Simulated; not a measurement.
# La4SeS7Cu4, r2SCAN: a self-consistent calculation at fixed positions

Program: an electronic-structure code (development build), plane waves with its own PAW datasets. The cell is a crystal's, with a point defect. It was generated, and needn't be a real material.

## Input

Lengths are in Å, energies in eV and positions fractional. Keys for the starting density, mixing and convergence are left out.

```yaml
crystal:
  lattice:
    - [6.810216, 0.010863, -0.056707]
    - [0.011998, 7.350245, -0.060872]
    - [-1.140993, -0.058726, 7.112726]
  atoms:
    - { symbol: La, position: [0.807317, 0.05901, 0.201268] }
    - { symbol: La, position: [0.185103, 0.555885, 0.302516] }
    - { symbol: La, position: [0.197734, 0.949536, 0.799159] }
    - { symbol: La, position: [0.811976, 0.446808, 0.692802] }
    - { symbol: Se, position: [0.412724, 0.619807, 0.71849] }
    - { symbol: S, position: [0.587642, 0.121833, 0.782317] }
    - { symbol: S, position: [0.588428, 0.382337, 0.286303] }
    - { symbol: S, position: [0.407917, 0.88961, 0.228361] }
    - { symbol: Cu, position: [0.409974, 0.148538, 0.434743] }
    - { symbol: Cu, position: [0.584957, 0.649358, 0.067745] }
    - { symbol: Cu, position: [0.592017, 0.858384, 0.572835] }
    - { symbol: Cu, position: [0.41028, 0.347271, 0.926554] }
    - { symbol: S, position: [0.091235, 0.236582, 0.506774] }
    - { symbol: S, position: [0.909156, 0.720491, 0.002229] }
    - { symbol: S, position: [0.906668, 0.77336, 0.494926] }
    - { symbol: S, position: [0.091401, 0.273812, 0.00287] }
kpoints:
  mp_grid: { grid: [3, 3, 3], shift: [0.0, 0.0, 0.0] }
magnetization:
  spin_polarized: false
scf:
  occupations: { method: cold, width: 0.1964 }
  lower_state_search: "off"
hamiltonian:
  pseudopotentials: { kind: paw }
  xc: r2scan
total_charge: -1
basis:
  ecutwfc: 500
```

## Result

- Free energy: -63417.7270 eV per cell, -3963.6079 eV per atom (its zero depends on the PAW datasets)
- Energy extrapolated to zero smearing: -63417.7065 eV per cell
- Valence electrons: 179
- k-points at the start of the run: 14
- Spin: not polarised

Electrons near each atom are the smooth valence density's integral over a sphere (radii in Å: La 1.40, Se 1.40, S 1.32, Cu 1.40). The spheres may overlap, only waves up to 11 Å⁻¹ are summed, and the values aren't ionic charges.

| Atom | Electrons |
|---|---|
| La 1 | 8.13 |
| La 2 | 8.16 |
| La 3 | 8.15 |
| La 4 | 8.16 |
| Se 5 | 15.25 |
| S 6 | 5.43 |
| S 7 | 5.40 |
| S 8 | 5.40 |
| Cu 9 | 18.51 |
| Cu 10 | 18.45 |
| Cu 11 | 18.52 |
| Cu 12 | 18.52 |
| S 13 | 5.46 |
| S 14 | 5.44 |
| S 15 | 5.45 |
| S 16 | 5.44 |

Long-wave Fourier components of the smooth valence density, as its integral over the cell times exp(-iG·r), in electrons:

| h k l | d, Å | Re | Im |
|---|---|---|---|
| 0 1 0 | 7.349 | -6.41 | 5.27 |
| 0 0 1 | 7.102 | -3.09 | 10.5 |
| 1 0 0 | 6.715 | -56.4 | -5.33 |
| 1 0 -1 | 5.344 | -3.86 | 9.71 |
| 0 1 -1 | 5.149 | -21.5 | 5.42 |
| 0 1 1 | 5.066 | -32.4 | -6.95 |
| 1 1 0 | 4.959 | -16.2 | -1.36 |
| 1 -1 0 | 4.956 | 24.2 | 8.50 |
| 1 0 1 | 4.518 | 6.20 | -8.50 |
| 1 1 -1 | 4.348 | 19.7 | -8.01 |
| 1 -1 -1 | 4.296 | 31.2 | -4.21 |
| 1 -1 1 | 3.866 | 24.0 | 1.70 |
| 1 1 1 | 3.832 | 32.4 | 6.68 |
| 0 2 0 | 3.675 | -13.4 | -9.03 |

This state isn't known to be the ground state.
